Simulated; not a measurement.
# ScSnPd2, PBE: a self-consistent calculation at fixed positions

Program: an electronic-structure code (development build), plane waves with its own PAW datasets. The cell is a known structure type with other elements put in, then strained and with its atoms displaced. It was generated, and needn't be a real material.

## Input

Lengths are in Å, energies in eV and positions fractional. Keys for the starting density, mixing and convergence are left out.

```yaml
crystal:
  lattice:
    - [-0.014076, 3.226581, 3.250801]
    - [3.320522, 0.003333, 3.233392]
    - [3.406674, 3.295323, -0.082819]
  atoms:
    - { symbol: Sc, position: [0.495192, 0.519251, 0.491274] }
    - { symbol: Sn, position: [0.020418, 0.000263, 0.980836] }
    - { symbol: Pd, position: [0.241892, 0.241496, 0.2588] }
    - { symbol: Pd, position: [0.741393, 0.750047, 0.757155] }
kpoints:
  mp_grid: { grid: [5, 5, 5], shift: [0.5, 0.5, 0.0] }
magnetization:
  spin_polarized: false
scf:
  occupations: { method: fermi_dirac }
  lower_state_search: "off"
hamiltonian:
  pseudopotentials: { kind: paw }
  xc: pbe
basis:
  ecutwfc: 420
```

## Result

- Free energy: -22109.1256 eV per cell, -5527.2814 eV per atom (its zero depends on the PAW datasets)
- Energy extrapolated to zero smearing: -22109.0913 eV per cell
- Valence electrons: 61
- k-points at the start of the run: 63
- Spin: not polarised

Electrons near each atom are the smooth valence density's integral over a sphere (radii in Å: Sc 1.40, Sn 1.40, Pd 1.40). The spheres may overlap, only waves up to 11 Å⁻¹ are summed, and the values aren't ionic charges.

| Atom | Electrons |
|---|---|
| Sc 1 | 9.57 |
| Sn 2 | 12.34 |
| Pd 3 | 17.34 |
| Pd 4 | 17.35 |

Long-wave Fourier components of the smooth valence density, as the integral over the cell of the density times exp(-iG·r), in electrons:

| h k l | d, Å | Re | Im |
|---|---|---|---|
| 0 0 1 | 3.906 | 2.04 | 0.77 |
| 1 0 0 | 3.798 | 2.09 | -1.47 |
| 1 1 1 | 3.778 | 1.66 | 0.16 |
| 0 1 0 | 3.775 | 3.00 | 0.91 |
| 0 1 1 | 3.369 | -9.60 | 1.20 |
| 1 1 0 | 3.282 | -9.43 | -3.75 |
| 1 0 1 | 3.258 | -9.41 | 0.45 |
| 1 0 -1 | 2.387 | 29.9 | 0.21 |
| 1 1 2 | 2.367 | 29.8 | 0.41 |
| 0 1 -1 | 2.335 | 29.2 | -0.22 |
| 1 -1 0 | 2.317 | 29.0 | 0.41 |
| 1 2 1 | 2.317 | 29.0 | 0.17 |
| 2 1 1 | 2.290 | 28.6 | 0.58 |
| 0 1 2 | 2.054 | 0.77 | 1.36 |

This state isn't known to be the ground state.
